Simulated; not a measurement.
# K2F8Au2, a composed functional: a self-consistent calculation at fixed positions

Program: an electronic-structure code (development build), plane waves with its own PAW datasets. The cell is a known structure type with other elements put in, at an estimated volume. It was generated, and needn't be a real material.

## Input

Lengths are in Å, energies in eV and positions fractional. Keys for the starting density, mixing and convergence are left out.

```yaml
crystal:
  lattice:
    - [0.0, 6.120491, 0.0]
    - [6.120491, 0.0, 0.0]
    - [3.060245, 3.060245, -5.867946]
  atoms:
    - { symbol: K, position: [0.25, 0.25, 0.5] }
    - { symbol: K, position: [0.75, 0.75, 0.5] }
    - { symbol: F, position: [0.781, 0.281, 0.762] }
    - { symbol: F, position: [0.281, 0.457, 0.762] }
    - { symbol: F, position: [0.457, 0.957, 0.762] }
    - { symbol: F, position: [0.957, 0.781, 0.762] }
    - { symbol: F, position: [0.719, 0.543, 0.238] }
    - { symbol: F, position: [0.219, 0.719, 0.238] }
    - { symbol: F, position: [0.043, 0.219, 0.238] }
    - { symbol: F, position: [0.543, 0.043, 0.238] }
    - { symbol: Au, position: [0.5, 0.0, 0.0] }
    - { symbol: Au, position: [0.0, 0.5, 0.0] }
kpoints:
  mp_grid: { grid: [4, 4, 3], shift: [0.0, 0.0, 0.5] }
magnetization:
  spin_polarized: false
scf:
  occupations: { method: gaussian, width: 0.0977 }
  lower_state_search: "off"
hamiltonian:
  pseudopotentials: { kind: paw }
  xc: { exchange: { slater: 0.24, pbe: 0.76 }, correlation: vwn5 }
basis:
  ecutwfc: 420
```

## Result

- Free energy: -35888.5538 eV per cell, -2990.7128 eV per atom (its zero depends on the PAW datasets)
- Energy extrapolated to zero smearing: -35888.5538 eV per cell
- Valence electrons: 112
- k-points at the start of the run: 17
- Spin: not polarised

Electrons near each atom are the smooth valence density's integral over a sphere (radii in Å: K 1.40, F 0.96, Au 1.40). The spheres may overlap, only waves up to 11 Å⁻¹ are summed, and the values aren't ionic charges.

| Atom | Electrons |
|---|---|
| K 1 | 7.82 |
| K 2 | 7.82 |
| F 3 | 6.67 |
| F 4 | 6.67 |
| F 5 | 6.67 |
| F 6 | 6.67 |
| F 7 | 6.67 |
| F 8 | 6.67 |
| F 9 | 6.67 |
| F 10 | 6.67 |
| Au 11 | 17.98 |
| Au 12 | 17.98 |

Long-wave Fourier components of the smooth valence density, as its integral over the cell times exp(-iG·r), in electrons:

| h k l | d, Å | Re | Im |
|---|---|---|---|
| 0 0 1 | 5.868 | 21.7 | 0.00 |
| 1 1 1 | 4.328 | -29.8 | 0.00 |
| 1 -1 0 | 4.328 | -29.8 | 0.00 |
| 1 1 0 | 3.483 | -38.1 | 0.00 |
| 1 -1 1 | 3.483 | -38.1 | 0.00 |
| 1 -1 -1 | 3.483 | -38.1 | 0.00 |
| 1 1 2 | 3.483 | -38.1 | 0.00 |
| 0 2 1 | 3.060 | 13.9 | 0.00 |
| 2 0 1 | 3.060 | 13.9 | 0.00 |
| 0 0 2 | 2.934 | -10.1 | 0.00 |
| 0 2 0 | 2.713 | 10.2 | 0.00 |
| 2 0 0 | 2.713 | 10.2 | 0.00 |
| 0 2 2 | 2.713 | 10.2 | 0.00 |
| 2 0 2 | 2.713 | 10.2 | 0.00 |

This state isn't known to be the ground state.
